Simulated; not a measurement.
# U2Si2Au2, PBE: a self-consistent calculation at fixed positions

Program: an electronic-structure code (development build), plane waves with its own PAW datasets. The cell matches entry 7209397 of the Crystallography Open Database, at 1.019 times its volume per atom.

## Input

Lengths are in Å, energies in eV and positions fractional. Keys for the starting density, mixing and convergence are left out.

```yaml
crystal:
  lattice:
    - [2.11041869, 3.65535585, 0.0]
    - [-2.11041869, 3.65535585, 3.9964639]
    - [4.22083738, 0.0, 3.9964639]
  atoms:
    - { symbol: U, position: [0.0, 0.0, 0.0], spin: 2.0 }
    - { symbol: U, position: [0.5, 0.5, 0.5], spin: 2.0 }
    - { symbol: Si, position: [0.25, 0.4167, 0.0833] }
    - { symbol: Si, position: [0.75, 0.9167, 0.5833] }
    - { symbol: Au, position: [0.25, 0.0833, 0.4167] }
    - { symbol: Au, position: [0.75, 0.5833, 0.9167] }
kpoints:
  mp_grid: { grid: [5, 4, 4], shift: [0.0, 0.0, 0.0] }
magnetization:
  spin_polarized: true
scf:
  occupations: { method: fermi_dirac, width: 0.1036 }
hamiltonian:
  pseudopotentials: { kind: paw }
  xc: pbe
basis:
  ecutwfc: 420
```

## Result

- Free energy: -55752.9278 eV per cell, -9292.1546 eV per atom (its zero depends on the PAW datasets)
- Energy extrapolated to zero smearing: -55752.6673 eV per cell
- Valence electrons: 74
- k-points at the start of the run: 27
- Spin: collinear
- Total spin moment of the cell: about 4.9 μB

Electrons near each atom are the smooth valence density's integral over a sphere (radii in Å: U 1.40, Si 1.40, Au 1.40). The spheres may overlap, only waves up to 11 Å⁻¹ are summed, and the values aren't ionic charges. The spin moments are the program's own, from other spheres that don't overlap.

| Atom | Electrons | Spin moment, μB |
|---|---|---|
| U 1 | 10.82 | 2.14 |
| U 2 | 10.82 | 2.14 |
| Si 3 | 3.69 | -0.05 |
| Si 4 | 3.69 | -0.05 |
| Au 5 | 18.19 | 0.00 |
| Au 6 | 18.19 | 0.00 |

Long-wave Fourier components of the smooth valence density, as the integral over the cell of the density times exp(-iG·r), in electrons:

| h k l | d, Å | Re | Im |
|---|---|---|---|
| 0 1 1 | 3.997 | -16.4 | 0.00 |
| 1 1 0 | 3.655 | -0.89 | -20.5 |
| 1 0 1 | 3.655 | -0.89 | 20.5 |
| 0 1 -1 | 3.655 | -0.91 | 20.4 |
| 1 0 -1 | 2.697 | 20.2 | 16.9 |
| 1 1 2 | 2.697 | 20.2 | -16.9 |
| 1 -1 0 | 2.697 | 20.2 | -16.9 |
| 1 2 1 | 2.697 | 20.2 | 16.9 |
| 0 0 2 | 2.697 | 20.2 | 16.9 |
| 0 2 0 | 2.697 | 20.2 | -16.9 |
| 2 1 1 | 2.110 | 20.4 | 0.00 |
| 1 2 -1 | 2.110 | 20.4 | 0.01 |
| 1 -1 2 | 2.110 | 20.4 | -0.01 |
| 0 2 2 | 1.998 | 18.0 | 0.00 |

This state isn't known to be the ground state. An open f shell has many self-consistent states, and a run often ends in a higher one.
